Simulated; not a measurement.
# V2O2I2, a composed functional: a self-consistent calculation at fixed positions

Program: an electronic-structure code (development build), plane waves with its own PAW datasets. The cell is a known structure type with other elements put in, at an estimated volume. It was generated, and needn't be a real material.

## Input

Lengths are in Å, energies in eV and positions fractional. Keys for the starting density, mixing and convergence are left out.

```yaml
crystal:
  lattice:
    - [4.0362172, 0.0, 0.0]
    - [0.0, 3.61388447, 0.0]
    - [0.0, 0.0, 9.00798202]
  atoms:
    - { symbol: V, position: [0.25, 0.25, 0.104], spin: 2.0 }
    - { symbol: V, position: [0.75, 0.75, 0.896], spin: -2.0 }
    - { symbol: O, position: [0.25, 0.75, 0.963] }
    - { symbol: O, position: [0.75, 0.25, 0.037] }
    - { symbol: I, position: [0.25, 0.75, 0.328] }
    - { symbol: I, position: [0.75, 0.25, 0.672] }
kpoints:
  mp_grid: { grid: [5, 5, 2], shift: [0, 0, 0] }
magnetization:
  spin_polarized: true
scf:
  occupations: { method: fermi_dirac }
hamiltonian:
  pseudopotentials: { kind: paw }
  xc:
    exchange: pbe
    correlation: pbe
    exx: { coeff: 0.324, omega: 0.221 }
basis:
  ecutwfc: 420
```

## Result

- Free energy: -21999.4852 eV per cell, -3666.5809 eV per atom (its zero depends on the PAW datasets)
- Energy extrapolated to zero smearing: -21999.4852 eV per cell
- Valence electrons: 72
- k-points at the start of the run: 18
- Spin: collinear
- Total spin moment of the cell: about 0.0 μB

Electrons near each atom are the smooth valence density's integral over a sphere (radii in Å: V 1.40, O 0.95, I 1.40). The spheres may overlap, only waves up to 11 Å⁻¹ are summed, and the values aren't ionic charges. The spin moments are the program's own, from other spheres that don't overlap.

| Atom | Electrons | Spin moment, μB |
|---|---|---|
| V 1 | 11.91 | 1.65 |
| V 2 | 11.91 | -1.65 |
| O 3 | 5.70 | 0.01 |
| O 4 | 5.70 | -0.01 |
| I 5 | 15.19 | -0.02 |
| I 6 | 15.19 | 0.02 |

Long-wave Fourier components of the smooth valence density, as its integral over the cell times exp(-iG·r), in electrons:

| h k l | d, Å | Re | Im |
|---|---|---|---|
| 0 0 1 | 9.008 | 15.7 | 0.00 |
| 0 0 2 | 4.504 | 0.09 | 0.00 |
| 1 0 1 | 3.683 | -29.8 | 0.00 |
| 1 0 -1 | 3.683 | 29.8 | 0.00 |
| 0 1 1 | 3.354 | 6.75 | 0.00 |
| 0 1 -1 | 3.354 | -6.75 | 0.00 |
| 1 0 2 | 3.006 | 4.94 | 0.00 |
| 1 0 -2 | 3.006 | -4.94 | 0.00 |
| 0 0 3 | 3.003 | 20.9 | 0.00 |
| 0 1 2 | 2.819 | -34.8 | 0.00 |
| 0 1 -2 | 2.819 | 34.8 | 0.00 |
| 1 1 0 | 2.692 | 11.6 | 0.00 |
| 1 -1 0 | 2.692 | -11.6 | 0.00 |
| 1 1 1 | 2.580 | -11.9 | 0.00 |

This state isn't known to be the ground state.
